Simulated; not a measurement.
# Cu2O2Cl2, revPBE0: a self-consistent calculation at fixed positions

Program: an electronic-structure code (development build), plane waves with its own PAW datasets. The cell is a known structure type with other elements put in, at an estimated volume. It was generated, and needn't be a real material.

## Input

Lengths are in Å, energies in eV and positions fractional. Keys for the starting density, mixing and convergence are left out.

```yaml
crystal:
  lattice:
    - [3.828419, 0.0, 0.0]
    - [0.0, 8.116248, 0.0]
    - [0.0, 0.0, 3.369008]
  atoms:
    - { symbol: Cu, position: [0.0, 0.097, 0.5], spin: 1.0 }
    - { symbol: Cu, position: [0.5, 0.903, 0.0], spin: 1.0 }
    - { symbol: O, position: [0.0, 0.917, 0.0] }
    - { symbol: O, position: [0.5, 0.083, 0.5] }
    - { symbol: Cl, position: [0.0, 0.305, 0.0] }
    - { symbol: Cl, position: [0.5, 0.695, 0.5] }
kpoints:
  mp_grid: { grid: [5, 3, 5], shift: [0, 0, 0] }
magnetization:
  spin_polarized: true
scf:
  occupations: { method: gaussian, width: 0.0141 }
hamiltonian:
  pseudopotentials: { kind: paw }
  xc: revpbe0
basis:
  ecutwfc: 420
```

## Result

- Free energy: -16550.9506 eV per cell, -2758.4918 eV per atom (its zero depends on the PAW datasets)
- Energy extrapolated to zero smearing: -16550.9506 eV per cell
- Valence electrons: 64
- k-points at the start of the run: 18
- Spin: collinear
- Total spin moment of the cell: about 4.0 μB

Electrons near each atom are the smooth valence density's integral over a sphere (radii in Å: Cu 1.40, O 0.95, Cl 1.28). The spheres may overlap, only waves up to 11 Å⁻¹ are summed, and the values aren't ionic charges. The spin moments are the program's own, from other spheres that don't overlap.

| Atom | Electrons | Spin moment, μB |
|---|---|---|
| Cu 1 | 18.78 | 0.90 |
| Cu 2 | 18.79 | 0.90 |
| O 3 | 5.55 | 0.74 |
| O 4 | 5.59 | 0.64 |
| Cl 5 | 6.15 | 0.35 |
| Cl 6 | 6.15 | 0.34 |

Long-wave Fourier components of the smooth valence density, as its integral over the cell times exp(-iG·r), in electrons:

| h k l | d, Å | Re | Im |
|---|---|---|---|
| 0 1 0 | 8.116 | 35.3 | -0.02 |
| 0 2 0 | 4.058 | 8.68 | 0.00 |
| 1 0 0 | 3.828 | -0.05 | 0.00 |
| 1 1 0 | 3.462 | -0.03 | -20.4 |
| 1 -1 0 | 3.462 | -0.03 | 20.4 |
| 0 0 1 | 3.369 | -0.05 | 0.00 |
| 0 1 1 | 3.112 | -0.03 | 14.2 |
| 0 1 -1 | 3.112 | -0.03 | 14.2 |
| 1 2 0 | 2.785 | 0.00 | -15.0 |
| 1 -2 0 | 2.785 | 0.00 | 15.0 |
| 0 3 0 | 2.705 | -1.83 | 0.03 |
| 0 2 1 | 2.592 | 0.00 | 35.4 |
| 0 2 -1 | 2.592 | 0.00 | 35.4 |
| 1 0 1 | 2.529 | -13.6 | 0.00 |

This state isn't known to be the ground state.
